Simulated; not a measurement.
# V2O4, PBE: a self-consistent calculation at fixed positions

Program: an electronic-structure code (development build), plane waves with its own PAW datasets. The cell is a known structure type with other elements put in, at an estimated volume. It was generated, and needn't be a real material.

## Input

Lengths are in Å, energies in eV and positions fractional. Keys for the starting density, mixing and convergence are left out.

```yaml
crystal:
  lattice:
    - [4.53571628, 0.0, 0.0]
    - [0.0, 4.53571628, 0.0]
    - [0.0, 0.0, 2.9815607]
  atoms:
    - { symbol: V, position: [0.0, 0.0, 0.0], spin: 1.0 }
    - { symbol: V, position: [0.5, 0.5, 0.5], spin: 1.0 }
    - { symbol: O, position: [0.304, 0.304, 0.0] }
    - { symbol: O, position: [0.696, 0.696, 0.0] }
    - { symbol: O, position: [0.804, 0.196, 0.5] }
    - { symbol: O, position: [0.196, 0.804, 0.5] }
kpoints:
  mp_grid: { grid: [4, 4, 6], shift: [0.5, 0.5, 0.0] }
magnetization:
  spin_polarized: true
scf:
  occupations: { method: fermi_dirac }
hamiltonian:
  pseudopotentials: { kind: paw }
  xc: pbe
basis:
  ecutwfc: 420
```

## Result

- Free energy: -8098.6592 eV per cell, -1349.7765 eV per atom (its zero depends on the PAW datasets)
- Energy extrapolated to zero smearing: -8098.5847 eV per cell
- Valence electrons: 50
- k-points at the start of the run: 12
- Spin: collinear
- Total spin moment of the cell: about 2.0 μB

Electrons near each atom are the smooth valence density's integral over a sphere (radii in Å: V 1.40, O 0.95). The spheres may overlap, only waves up to 11 Å⁻¹ are summed, and the values aren't ionic charges. The spin moments are the program's own, from other spheres that don't overlap.

| Atom | Electrons | Spin moment, μB |
|---|---|---|
| V 1 | 13.12 | 0.87 |
| V 2 | 13.12 | 0.87 |
| O 3 | 5.72 | -0.06 |
| O 4 | 5.72 | -0.06 |
| O 5 | 5.72 | -0.06 |
| O 6 | 5.72 | -0.06 |

Long-wave Fourier components of the smooth valence density, as its integral over the cell times exp(-iG·r), in electrons:

| h k l | d, Å | Re | Im |
|---|---|---|---|
| 1 1 0 | 3.207 | 19.1 | 0.00 |
| 1 -1 0 | 3.207 | 19.1 | 0.00 |
| 0 1 1 | 2.491 | 8.98 | 0.00 |
| 0 1 -1 | 2.491 | 8.98 | 0.00 |
| 1 0 1 | 2.491 | 8.98 | 0.00 |
| 1 0 -1 | 2.491 | 8.98 | 0.00 |
| 0 2 0 | 2.268 | 2.05 | 0.00 |
| 2 0 0 | 2.268 | 2.05 | 0.00 |
| 1 1 1 | 2.184 | -12.0 | 0.00 |
| 1 1 -1 | 2.184 | -12.0 | 0.00 |
| 1 -1 1 | 2.184 | 12.0 | 0.00 |
| 1 -1 -1 | 2.184 | 12.0 | 0.00 |
| 1 2 0 | 2.028 | 7.31 | 0.00 |
| 1 -2 0 | 2.028 | -7.31 | 0.00 |

This state isn't known to be the ground state.
